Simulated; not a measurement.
# TbSb3, PBE: a self-consistent calculation at fixed positions

Program: an electronic-structure code (development build), plane waves with its own PAW datasets. The cell is a known structure type with other elements put in, at an estimated volume. It was generated, and needn't be a real material.

## Input

Lengths are in Å, energies in eV and positions fractional. Keys for the starting density, mixing and convergence are left out.

```yaml
crystal:
  lattice:
    - [4.712308, 0.0, 0.0]
    - [0.0, 4.712308, 0.0]
    - [0.0, 0.0, 4.712308]
  atoms:
    - { symbol: Tb, position: [0.0, 0.0, 0.0] }
    - { symbol: Sb, position: [0.0, 0.5, 0.5] }
    - { symbol: Sb, position: [0.5, 0.0, 0.5] }
    - { symbol: Sb, position: [0.5, 0.5, 0.0] }
kpoints:
  mp_grid: { grid: [4, 4, 4], shift: [0.5, 0.5, 0.5] }
magnetization:
  spin_polarized: false
scf:
  occupations: { method: fermi_dirac }
  lower_state_search: "off"
hamiltonian:
  pseudopotentials: { kind: paw }
  xc: pbe
basis:
  ecutwfc: 420
```

## Result

- Free energy: -29394.3025 eV per cell, -7348.5756 eV per atom (its zero depends on the PAW datasets)
- Energy extrapolated to zero smearing: -29393.9071 eV per cell
- Valence electrons: 64
- k-points at the start of the run: 4
- Spin: not polarised

Electrons near each atom are the smooth valence density's integral over a sphere (radii in Å: Tb 1.40, Sb 1.40). The spheres may overlap, only waves up to 11 Å⁻¹ are summed, and the values aren't ionic charges.

| Atom | Electrons |
|---|---|
| Tb 1 | 16.90 |
| Sb 2 | 13.07 |
| Sb 3 | 13.07 |
| Sb 4 | 13.07 |

Long-wave Fourier components of the smooth valence density, as its integral over the cell times exp(-iG·r), in electrons:

| h k l | d, Å | Re | Im |
|---|---|---|---|
| 0 0 1 | 4.712 | 3.32 | 0.00 |
| 0 1 0 | 4.712 | 3.32 | 0.00 |
| 1 0 0 | 4.712 | 3.32 | 0.00 |
| 0 1 1 | 3.332 | 2.88 | 0.00 |
| 0 1 -1 | 3.332 | 2.88 | 0.00 |
| 1 0 1 | 3.332 | 2.88 | 0.00 |
| 1 0 -1 | 3.332 | 2.88 | 0.00 |
| 1 1 0 | 3.332 | 2.88 | 0.00 |
| 1 -1 0 | 3.332 | 2.88 | 0.00 |
| 1 1 1 | 2.721 | 35.1 | 0.00 |
| 1 1 -1 | 2.721 | 35.1 | 0.00 |
| 1 -1 1 | 2.721 | 35.1 | 0.00 |
| 1 -1 -1 | 2.721 | 35.1 | 0.00 |
| 0 0 2 | 2.356 | 30.5 | 0.00 |

This state isn't known to be the ground state.
